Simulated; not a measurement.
# Cu2Al2Cl8, PBE: a self-consistent calculation at fixed positions

Program: an electronic-structure code (development build), plane waves with its own PAW datasets. The cell is a known structure type with other elements put in, then strained and with its atoms displaced. It was generated, and needn't be a real material.

## Input

Lengths are in Å, energies in eV and positions fractional. Keys for the starting density, mixing and convergence are left out.

```yaml
crystal:
  lattice:
    - [5.467501, 0.156585, -0.126637]
    - [0.156585, 5.657612, -0.140488]
    - [-0.234283, -0.259908, 9.94632]
  atoms:
    - { symbol: Cu, position: [0.506435, 0.500912, 0.504938] }
    - { symbol: Cu, position: [0.504791, 0.493984, 0.997755] }
    - { symbol: Al, position: [0.50509, 0.999987, 0.250456] }
    - { symbol: Al, position: [0.003008, 0.505633, 0.75198] }
    - { symbol: Cl, position: [0.733214, 0.246228, 0.369327] }
    - { symbol: Cl, position: [0.231774, 0.265178, 0.628573] }
    - { symbol: Cl, position: [0.271076, 0.764148, 0.377432] }
    - { symbol: Cl, position: [0.770648, 0.74539, 0.624037] }
    - { symbol: Cl, position: [0.751356, 0.763844, 0.131362] }
    - { symbol: Cl, position: [0.226073, 0.738431, 0.871639] }
    - { symbol: Cl, position: [0.253042, 0.225644, 0.132003] }
    - { symbol: Cl, position: [0.767272, 0.261989, 0.867101] }
kpoints:
  mp_grid: { grid: [4, 3, 2], shift: [0.5, 0.0, 0.0] }
magnetization:
  spin_polarized: false
scf:
  occupations: { method: fermi_dirac }
  lower_state_search: "off"
hamiltonian:
  pseudopotentials: { kind: paw }
  xc: pbe
basis:
  ecutwfc: 420
```

## Result

- Free energy: -22974.9040 eV per cell, -1914.5753 eV per atom (its zero depends on the PAW datasets)
- Energy extrapolated to zero smearing: -22974.9040 eV per cell
- Valence electrons: 100
- k-points at the start of the run: 12
- Spin: not polarised

Electrons near each atom are the smooth valence density's integral over a sphere (radii in Å: Cu 1.40, Al 1.40, Cl 1.28). The spheres may overlap, only waves up to 11 Å⁻¹ are summed, and the values aren't ionic charges.

| Atom | Electrons |
|---|---|
| Cu 1 | 18.54 |
| Cu 2 | 18.38 |
| Al 3 | 2.45 |
| Al 4 | 2.53 |
| Cl 5 | 6.30 |
| Cl 6 | 6.27 |
| Cl 7 | 6.24 |
| Cl 8 | 6.27 |
| Cl 9 | 6.26 |
| Cl 10 | 6.30 |
| Cl 11 | 6.25 |
| Cl 12 | 6.24 |

Long-wave Fourier components of the smooth valence density, as its integral over the cell times exp(-iG·r), in electrons:

| h k l | d, Å | Re | Im |
|---|---|---|---|
| 0 0 1 | 9.929 | -0.56 | 0.74 |
| 0 1 0 | 5.646 | -34.3 | -0.46 |
| 1 0 0 | 5.457 | -33.1 | 1.26 |
| 0 1 -1 | 5.014 | 0.42 | 5.22 |
| 0 0 2 | 4.965 | 28.9 | -0.55 |
| 1 0 -1 | 4.875 | 0.66 | -5.07 |
| 0 1 1 | 4.808 | 0.33 | -6.83 |
| 1 0 1 | 4.695 | 1.07 | 4.58 |
| 1 1 0 | 4.035 | 30.2 | -0.55 |
| 1 1 -1 | 3.830 | 0.82 | -0.07 |
| 0 1 -2 | 3.822 | -31.8 | 0.68 |
| 1 -1 0 | 3.821 | 29.9 | -2.19 |
| 1 0 -2 | 3.757 | -31.6 | 1.13 |
| 1 1 1 | 3.653 | -0.69 | 1.92 |

This state isn't known to be the ground state.
